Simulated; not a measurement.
# Pb2I2, a composed functional: a self-consistent calculation at fixed positions

Program: an electronic-structure code (development build), plane waves with its own PAW datasets. The cell is a known structure type with other elements put in, at an estimated volume. It was generated, and needn't be a real material.

## Input

Lengths are in Å, energies in eV and positions fractional. Keys for the starting density, mixing and convergence are left out.

```yaml
crystal:
  lattice:
    - [3.345407, 3.172314, 0.0]
    - [3.345407, -3.172314, 0.0]
    - [1.151378, 0.0, -18.548613]
  atoms:
    - { symbol: Pb, position: [0.7213, 0.7213, 0.59435] }
    - { symbol: Pb, position: [0.2787, 0.2787, 0.40565] }
    - { symbol: I, position: [0.2379, 0.2379, 0.5655] }
    - { symbol: I, position: [0.7621, 0.7621, 0.4345] }
kpoints:
  mp_grid: { grid: [2, 2, 1], shift: [0, 0, 0] }
magnetization:
  spin_polarized: false
scf:
  occupations: { method: fermi_dirac }
hamiltonian:
  pseudopotentials: { kind: paw }
  xc: { preset: r2scan0, exx: 0.087 }
basis:
  ecutwfc: 500
```

## Result

The hybrid ran on the mesh above. Its free energy and density were then corrected to a 4×4×1 mesh, by adding the change that an r2SCAN run showed between the two meshes.

- Free energy: -38895.5125 eV per cell, -9723.8781 eV per atom (its zero depends on the PAW datasets)
- Valence electrons: 62
- k-points at the start of the run: 3
- Spin: not polarised

Electrons near each atom are the smooth valence density's integral over a sphere (radii in Å: Pb 1.40, I 1.40). The spheres may overlap, only waves up to 11 Å⁻¹ are summed, and the values aren't ionic charges.

| Atom | Electrons |
|---|---|
| Pb 1 | 11.91 |
| Pb 2 | 11.91 |
| I 3 | 15.10 |
| I 4 | 15.10 |

Long-wave Fourier components of the smooth valence density, as its integral over the cell times exp(-iG·r), in electrons:

| h k l | d, Å | Re | Im |
|---|---|---|---|
| 0 0 1 | 18.549 | -53.4 | 0.00 |
| 0 0 2 | 9.274 | 31.3 | 0.00 |
| 0 0 3 | 6.183 | -4.90 | 0.00 |
| 0 0 4 | 4.637 | -16.9 | 0.00 |
| 1 0 0 | 4.600 | -1.66 | 0.00 |
| 0 1 0 | 4.600 | -1.66 | 0.00 |
| 1 0 1 | 4.510 | 0.52 | 0.00 |
| 0 1 1 | 4.510 | 0.52 | 0.00 |
| 1 0 -1 | 4.421 | 1.83 | 0.00 |
| 0 1 -1 | 4.421 | 1.83 | 0.00 |
| 1 0 2 | 4.192 | -0.79 | 0.00 |
| 0 1 2 | 4.192 | -0.79 | 0.00 |
| 1 0 -2 | 4.052 | 0.81 | 0.00 |
| 0 1 -2 | 4.052 | 0.81 | 0.00 |

This state isn't known to be the ground state.
